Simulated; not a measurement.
# Cd6Pd2, a composed functional: a self-consistent calculation at fixed positions

Program: an electronic-structure code (development build), plane waves with its own PAW datasets. The cell is a known structure type with other elements put in, at an estimated volume. It was generated, and needn't be a real material.

## Input

Lengths are in Å, energies in eV and positions fractional. Keys for the starting density, mixing and convergence are left out.

```yaml
crystal:
  lattice:
    - [5.560548, 0.0, 0.0]
    - [0.0, 5.560548, 0.0]
    - [0.0, 0.0, 5.560548]
  atoms:
    - { symbol: Cd, position: [0.25, 0.0, 0.5] }
    - { symbol: Cd, position: [0.5, 0.75, 0.0] }
    - { symbol: Cd, position: [0.75, 0.0, 0.5] }
    - { symbol: Cd, position: [0.5, 0.25, 0.0] }
    - { symbol: Cd, position: [0.0, 0.5, 0.75] }
    - { symbol: Cd, position: [0.0, 0.5, 0.25] }
    - { symbol: Pd, position: [0.0, 0.0, 0.0] }
    - { symbol: Pd, position: [0.5, 0.5, 0.5] }
kpoints:
  mp_grid: { grid: [3, 3, 3], shift: [0.0, 0.0, 0.0] }
magnetization:
  spin_polarized: false
scf:
  occupations: { method: fermi_dirac }
  lower_state_search: "off"
hamiltonian:
  pseudopotentials: { kind: paw }
  xc: { exchange: r2scan, correlation: pbesol }
basis:
  ecutwfc: 500
```

## Result

- Free energy: -63650.4212 eV per cell, -7956.3026 eV per atom (its zero depends on the PAW datasets)
- Energy extrapolated to zero smearing: -63650.3514 eV per cell
- Valence electrons: 156
- k-points at the start of the run: 4
- Spin: not polarised

Electrons near each atom are the smooth valence density's integral over a sphere (radii in Å: Cd 1.40, Pd 1.40). The spheres may overlap, only waves up to 11 Å⁻¹ are summed, and the values aren't ionic charges.

| Atom | Electrons |
|---|---|
| Cd 1 | 18.68 |
| Cd 2 | 18.68 |
| Cd 3 | 18.68 |
| Cd 4 | 18.68 |
| Cd 5 | 18.68 |
| Cd 6 | 18.68 |
| Pd 7 | 17.14 |
| Pd 8 | 17.14 |

Long-wave Fourier components of the smooth valence density, as its integral over the cell times exp(-iG·r), in electrons:

| h k l | d, Å | Re | Im |
|---|---|---|---|
| 0 1 1 | 3.932 | -3.39 | 0.00 |
| 0 1 -1 | 3.932 | -3.39 | 0.00 |
| 1 0 1 | 3.932 | -3.39 | 0.00 |
| 1 0 -1 | 3.932 | -3.39 | 0.00 |
| 1 1 0 | 3.932 | -3.39 | 0.00 |
| 1 -1 0 | 3.932 | -3.39 | 0.00 |
| 0 0 2 | 2.780 | 47.4 | 0.00 |
| 0 2 0 | 2.780 | 47.4 | 0.00 |
| 2 0 0 | 2.780 | 47.4 | 0.00 |
| 0 1 2 | 2.487 | 46.5 | 0.00 |
| 0 1 -2 | 2.487 | 46.5 | 0.00 |
| 0 2 1 | 2.487 | -46.5 | 0.00 |
| 0 2 -1 | 2.487 | -46.5 | 0.00 |
| 1 0 2 | 2.487 | -46.5 | 0.00 |

This state isn't known to be the ground state.
